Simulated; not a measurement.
# Mg4Ni4Sn4, PBE: a self-consistent calculation at fixed positions

Program: an electronic-structure code (development build), plane waves with its own PAW datasets. The cell is a known structure type with other elements put in, then strained and with its atoms displaced. It was generated, and needn't be a real material.

## Input

Lengths are in Å, energies in eV and positions fractional. Keys for the starting density, mixing and convergence are left out.

```yaml
crystal:
  lattice:
    - [7.005611, -0.14179, -0.083499]
    - [-0.089172, 4.230003, 0.133755]
    - [-0.089541, 0.228069, 7.307285]
  atoms:
    - { symbol: Mg, position: [0.007642, 0.261041, 0.742455] }
    - { symbol: Mg, position: [0.475994, 0.798557, 0.164372] }
    - { symbol: Mg, position: [0.495855, 0.212143, 0.836027] }
    - { symbol: Mg, position: [0.025976, 0.761802, 0.308759] }
    - { symbol: Ni, position: [0.340372, 0.237663, 0.440588] }
    - { symbol: Ni, position: [0.184534, 0.76752, 0.954816] }
    - { symbol: Ni, position: [0.844882, 0.241032, 0.053623] }
    - { symbol: Ni, position: [0.642826, 0.728536, 0.55503] }
    - { symbol: Sn, position: [0.222867, 0.215928, 0.093223] }
    - { symbol: Sn, position: [0.275831, 0.756642, 0.620451] }
    - { symbol: Sn, position: [0.733046, 0.22114, 0.391168] }
    - { symbol: Sn, position: [0.771943, 0.782201, 0.874697] }
kpoints:
  mp_grid: { grid: [3, 4, 3], shift: [0.5, 0.0, 0.5] }
magnetization:
  spin_polarized: false
scf:
  occupations: { method: fermi_dirac }
  lower_state_search: "off"
hamiltonian:
  pseudopotentials: { kind: paw }
  xc: pbe
basis:
  ecutwfc: 420
```

## Result

- Free energy: -55151.4958 eV per cell, -4595.9580 eV per atom (its zero depends on the PAW datasets)
- Energy extrapolated to zero smearing: -55151.4078 eV per cell
- Valence electrons: 168
- k-points at the start of the run: 19
- Spin: not polarised

Electrons near each atom are the smooth valence density's integral over a sphere (radii in Å: Mg 1.40, Ni 1.38, Sn 1.40). The spheres may overlap, only waves up to 11 Å⁻¹ are summed, and the values aren't ionic charges.

| Atom | Electrons |
|---|---|
| Mg 1 | 9.04 |
| Mg 2 | 9.06 |
| Mg 3 | 9.02 |
| Mg 4 | 8.93 |
| Ni 5 | 17.60 |
| Ni 6 | 18.00 |
| Ni 7 | 17.71 |
| Ni 8 | 17.68 |
| Sn 9 | 12.76 |
| Sn 10 | 12.51 |
| Sn 11 | 12.40 |
| Sn 12 | 12.52 |

Long-wave Fourier components of the smooth valence density, as its integral over the cell times exp(-iG·r), in electrons:

| h k l | d, Å | Re | Im |
|---|---|---|---|
| 0 0 1 | 7.295 | 6.73 | 1.94 |
| 1 0 0 | 7.000 | -2.95 | -5.96 |
| 1 0 -1 | 5.108 | 27.1 | -1.75 |
| 1 0 1 | 4.996 | 23.3 | -4.32 |
| 0 1 0 | 4.221 | 12.7 | -0.12 |
| 0 1 1 | 3.756 | -9.77 | -6.28 |
| 1 -1 0 | 3.681 | -5.91 | 1.76 |
| 0 0 2 | 3.647 | 31.9 | 4.36 |
| 0 1 -1 | 3.559 | 22.2 | -0.22 |
| 1 1 0 | 3.552 | 1.89 | -6.91 |
| 2 0 0 | 3.500 | -30.8 | 1.81 |
| 1 -1 -1 | 3.377 | -16.1 | 0.14 |
| 1 0 -2 | 3.265 | -2.59 | -5.33 |
| 1 1 1 | 3.247 | 20.8 | -5.94 |

This state isn't known to be the ground state.
